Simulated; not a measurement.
# N2Cr6F2, PBE: a self-consistent calculation at fixed positions

Program: an electronic-structure code (development build), plane waves with its own PAW datasets. The cell is a crystal's, with a point defect. It was generated, and needn't be a real material.

## Input

Lengths are in Å, energies in eV and positions fractional. Keys for the starting density, mixing and convergence are left out.

```yaml
crystal:
  lattice:
    - [-0.060819, 5.158398, -0.031078]
    - [5.105258, -0.060819, -0.01528]
    - [2.533717, 2.572174, -3.898585]
  atoms:
    - { symbol: "N", position: [0.00642, 0.000386, 0.98455] }
    - { symbol: "N", position: [0.487893, 0.511378, 0.002747] }
    - { symbol: Cr, position: [0.740968, 0.258378, 0.49904] }
    - { symbol: F, position: [0.248851, 0.7562, 0.504882] }
    - { symbol: Cr, position: [0.682372, 0.186518, 0.985216] }
    - { symbol: Cr, position: [0.187206, 0.316944, 0.995738] }
    - { symbol: Cr, position: [0.336991, 0.81901, 0.981161] }
    - { symbol: F, position: [0.803994, 0.681029, 0.010934] }
    - { symbol: Cr, position: [0.235293, 0.252153, 0.505669] }
    - { symbol: Cr, position: [0.773907, 0.778289, 0.476803] }
kpoints:
  mp_grid: { grid: [4, 4, 5], shift: [0.5, 0.0, 0.0] }
magnetization:
  spin_polarized: false
scf:
  occupations: { method: fermi_dirac }
  lower_state_search: "off"
hamiltonian:
  pseudopotentials: { kind: paw }
  xc: pbe
basis:
  ecutwfc: 420
```

## Result

- Free energy: -22644.2063 eV per cell, -2264.4206 eV per atom (its zero depends on the PAW datasets)
- Energy extrapolated to zero smearing: -22644.0197 eV per cell
- Valence electrons: 108
- k-points at the start of the run: 40
- Spin: not polarised

Electrons near each atom are the smooth valence density's integral over a sphere (radii in Å: N 1.02, Cr 1.40, F 0.96). The spheres may overlap, only waves up to 11 Å⁻¹ are summed, and the values aren't ionic charges.

| Atom | Electrons |
|---|---|
| N 1 | 5.23 |
| N 2 | 5.28 |
| Cr 3 | 13.87 |
| F 4 | 6.63 |
| Cr 5 | 14.03 |
| Cr 6 | 14.35 |
| Cr 7 | 14.46 |
| F 8 | 6.71 |
| Cr 9 | 13.99 |
| Cr 10 | 13.83 |

Long-wave Fourier components of the smooth valence density, as its integral over the cell times exp(-iG·r), in electrons:

| h k l | d, Å | Re | Im |
|---|---|---|---|
| 1 0 1 | 4.318 | -3.16 | -10.5 |
| 0 1 1 | 4.275 | 2.59 | 2.05 |
| 1 0 0 | 4.269 | -1.98 | 0.65 |
| 0 1 0 | 4.251 | 3.52 | -10.0 |
| 0 0 1 | 3.875 | 7.76 | 1.54 |
| 1 -1 0 | 3.672 | 2.58 | 4.92 |
| 1 1 1 | 3.585 | 8.75 | -0.84 |
| 1 -1 1 | 2.671 | -5.27 | 0.90 |
| 1 -1 -1 | 2.660 | -4.53 | 6.62 |
| 1 1 2 | 2.649 | -0.39 | 1.70 |
| 1 1 0 | 2.615 | -0.11 | 0.78 |
| 2 0 1 | 2.579 | 16.6 | -1.23 |
| 0 2 1 | 2.552 | 14.7 | -2.17 |
| 1 0 2 | 2.321 | -3.13 | -0.66 |

This state isn't known to be the ground state.
